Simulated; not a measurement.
# Ba2Br2F2Pb, PBE: a self-consistent calculation at fixed positions

Program: an electronic-structure code (development build), plane waves with its own PAW datasets. The cell is a crystal's, with a point defect. It was generated, and needn't be a real material.

## Input

Lengths are in Å, energies in eV and positions fractional. Keys for the starting density, mixing and convergence are left out.

```yaml
crystal:
  lattice:
    - [4.74929, -0.027967, 0.0122]
    - [-0.027967, 4.761769, 0.017541]
    - [0.020138, 0.028953, 7.836586]
  atoms:
    - { symbol: Ba, position: [0.280158, 0.289317, 0.23201] }
    - { symbol: Ba, position: [0.708548, 0.771949, 0.837895] }
    - { symbol: Br, position: [0.267193, 0.264962, 0.618515] }
    - { symbol: Br, position: [0.746504, 0.711389, 0.343633] }
    - { symbol: F, position: [0.735679, 0.241725, 0.991846] }
    - { symbol: F, position: [0.226116, 0.75965, 0.98514] }
    - { symbol: Pb, position: [0.836942, 0.333292, 0.496268] }
kpoints:
  mp_grid: { grid: [4, 4, 3], shift: [0.5, 0.5, 0.5] }
magnetization:
  spin_polarized: false
scf:
  occupations: { method: fermi_dirac }
  lower_state_search: "off"
hamiltonian:
  pseudopotentials: { kind: paw }
  xc: pbe
basis:
  ecutwfc: 420
```

## Result

- Free energy: -30991.7926 eV per cell, -4427.3989 eV per atom (its zero depends on the PAW datasets)
- Energy extrapolated to zero smearing: -30991.7739 eV per cell
- Valence electrons: 62
- k-points at the start of the run: 24
- Spin: not polarised

Electrons near each atom are the smooth valence density's integral over a sphere (radii in Å: Ba 1.40, Br 1.40, F 0.96, Pb 1.40). The spheres may overlap, only waves up to 11 Å⁻¹ are summed, and the values aren't ionic charges.

| Atom | Electrons |
|---|---|
| Ba 1 | 7.45 |
| Ba 2 | 7.37 |
| Br 3 | 6.43 |
| Br 4 | 6.50 |
| F 5 | 6.67 |
| F 6 | 6.67 |
| Pb 7 | 12.82 |

Long-wave Fourier components of the smooth valence density, as its integral over the cell times exp(-iG·r), in electrons:

| h k l | d, Å | Re | Im |
|---|---|---|---|
| 0 0 1 | 7.836 | -1.63 | -1.41 |
| 0 1 0 | 4.761 | -6.93 | -9.48 |
| 1 0 0 | 4.749 | 2.52 | 9.32 |
| 0 1 1 | 4.083 | 2.96 | 14.2 |
| 1 0 1 | 4.071 | -7.64 | -5.95 |
| 0 1 -1 | 4.056 | 10.3 | 8.97 |
| 1 0 -1 | 4.052 | -2.52 | -4.94 |
| 0 0 2 | 3.918 | 13.1 | 5.34 |
| 1 -1 0 | 3.382 | -5.14 | -0.20 |
| 1 1 0 | 3.343 | 1.24 | -5.02 |
| 1 -1 -1 | 3.107 | -3.83 | 1.44 |
| 1 -1 1 | 3.104 | -6.39 | -2.25 |
| 1 1 1 | 3.085 | 9.59 | 9.38 |
| 1 1 -1 | 3.065 | 8.29 | 6.75 |

This state isn't known to be the ground state.
